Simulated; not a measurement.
# CrO3Bi, r2SCAN: a self-consistent calculation at fixed positions

Program: an electronic-structure code (development build), plane waves with its own PAW datasets. The cell is a known structure type with other elements put in, at an estimated volume. It was generated, and needn't be a real material.

## Input

Lengths are in Å, energies in eV and positions fractional. Keys for the starting density, mixing and convergence are left out.

```yaml
crystal:
  lattice:
    - [3.89830885, 0.0, 0.0]
    - [0.0, 3.89830885, 0.0]
    - [0.0, 0.0, 3.89830885]
  atoms:
    - { symbol: Cr, position: [0.0, 0.0, 0.0], spin: 3.0 }
    - { symbol: O, position: [0.5, 0.0, 0.0] }
    - { symbol: O, position: [0.0, 0.5, 0.0] }
    - { symbol: O, position: [0.0, 0.0, 0.5] }
    - { symbol: Bi, position: [0.5, 0.5, 0.5] }
kpoints:
  mp_grid: { grid: [5, 5, 5], shift: [0.5, 0.5, 0.5] }
magnetization:
  spin_polarized: true
scf:
  occupations: { method: fermi_dirac }
hamiltonian:
  pseudopotentials: { kind: paw }
  xc: r2scan
basis:
  ecutwfc: 500
```

## Result

- Free energy: -17500.0775 eV per cell, -3500.0155 eV per atom (its zero depends on the PAW datasets)
- Energy extrapolated to zero smearing: -17500.0727 eV per cell
- Valence electrons: 47
- k-points at the start of the run: 10
- Spin: collinear
- Total spin moment of the cell: about 3.0 μB

Electrons near each atom are the smooth valence density's integral over a sphere (radii in Å: Cr 1.40, O 0.95, Bi 1.40). The spheres may overlap, only waves up to 11 Å⁻¹ are summed, and the values aren't ionic charges. The spin moments are the program's own, from other spheres that don't overlap.

| Atom | Electrons | Spin moment, μB |
|---|---|---|
| Cr 1 | 14.38 | 2.33 |
| O 2 | 5.72 | 0.02 |
| O 3 | 5.72 | 0.02 |
| O 4 | 5.72 | 0.02 |
| Bi 5 | 12.34 | 0.04 |

Long-wave Fourier components of the smooth valence density, as the integral over the cell of the density times exp(-iG·r), in electrons:

| h k l | d, Å | Re | Im |
|---|---|---|---|
| 0 0 1 | 3.898 | 6.08 | 0.00 |
| 0 1 0 | 3.898 | 6.08 | 0.00 |
| 1 0 0 | 3.898 | 6.08 | 0.00 |
| 0 1 1 | 2.756 | 11.6 | 0.00 |
| 0 1 -1 | 2.756 | 11.6 | 0.00 |
| 1 0 1 | 2.756 | 11.6 | 0.00 |
| 1 0 -1 | 2.756 | 11.6 | 0.00 |
| 1 1 0 | 2.756 | 11.6 | 0.00 |
| 1 -1 0 | 2.756 | 11.6 | 0.00 |
| 1 1 1 | 2.251 | -8.56 | 0.00 |
| 1 1 -1 | 2.251 | -8.56 | 0.00 |
| 1 -1 1 | 2.251 | -8.56 | 0.00 |
| 1 -1 -1 | 2.251 | -8.56 | 0.00 |
| 0 0 2 | 1.949 | 19.4 | 0.00 |

This state isn't known to be the ground state.
